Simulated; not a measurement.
# Cs2AuCl4, r2SCAN: a self-consistent calculation at fixed positions

Program: an electronic-structure code (development build), plane waves with its own PAW datasets. The cell is a known structure type with other elements put in, at an estimated volume. It was generated, and needn't be a real material.

## Input

Lengths are in Å, energies in eV and positions fractional. Keys for the starting density, mixing and convergence are left out.

```yaml
crystal:
  lattice:
    - [7.525934, 0.0, 0.0]
    - [0.0, 7.525934, 0.0]
    - [0.0, 0.0, 4.748692]
  atoms:
    - { symbol: Cs, position: [0.0, 0.5, 0.5] }
    - { symbol: Cs, position: [0.5, 0.0, 0.5] }
    - { symbol: Au, position: [0.0, 0.0, 0.0] }
    - { symbol: Cl, position: [0.221, 0.221, 0.0] }
    - { symbol: Cl, position: [0.779, 0.221, 0.0] }
    - { symbol: Cl, position: [0.779, 0.779, 0.0] }
    - { symbol: Cl, position: [0.221, 0.779, 0.0] }
kpoints:
  mp_grid: { grid: [3, 3, 4], shift: [0.5, 0.5, 0.0] }
magnetization:
  spin_polarized: false
scf:
  occupations: { method: fermi_dirac, width: 0.0482 }
  lower_state_search: "off"
hamiltonian:
  pseudopotentials: { kind: paw }
  xc: r2scan
basis:
  ecutwfc: 500
```

## Result

- Free energy: -28879.6848 eV per cell, -4125.6693 eV per atom (its zero depends on the PAW datasets)
- Energy extrapolated to zero smearing: -28879.6656 eV per cell
- Valence electrons: 65
- k-points at the start of the run: 9
- Spin: not polarised

Electrons near each atom are the smooth valence density's integral over a sphere (radii in Å: Cs 1.40, Au 1.40, Cl 1.28). The spheres may overlap, only waves up to 11 Å⁻¹ are summed, and the values aren't ionic charges.

| Atom | Electrons |
|---|---|
| Cs 1 | 6.68 |
| Cs 2 | 6.68 |
| Au 3 | 17.96 |
| Cl 4 | 6.26 |
| Cl 5 | 6.26 |
| Cl 6 | 6.26 |
| Cl 7 | 6.26 |

Long-wave Fourier components of the smooth valence density, as its integral over the cell times exp(-iG·r), in electrons:

| h k l | d, Å | Re | Im |
|---|---|---|---|
| 0 1 0 | 7.526 | 22.0 | 0.00 |
| 1 0 0 | 7.526 | 22.0 | 0.00 |
| 1 1 0 | 5.322 | 4.56 | 0.00 |
| 1 -1 0 | 5.322 | 4.56 | 0.00 |
| 0 0 1 | 4.749 | 26.0 | 0.00 |
| 0 1 1 | 4.016 | 17.7 | 0.00 |
| 0 1 -1 | 4.016 | 17.7 | 0.00 |
| 1 0 1 | 4.016 | 17.7 | 0.00 |
| 1 0 -1 | 4.016 | 17.7 | 0.00 |
| 0 2 0 | 3.763 | 5.26 | 0.00 |
| 2 0 0 | 3.763 | 5.26 | 0.00 |
| 1 1 1 | 3.543 | 21.7 | 0.00 |
| 1 1 -1 | 3.543 | 21.7 | 0.00 |
| 1 -1 1 | 3.543 | 21.7 | 0.00 |

This state isn't known to be the ground state.
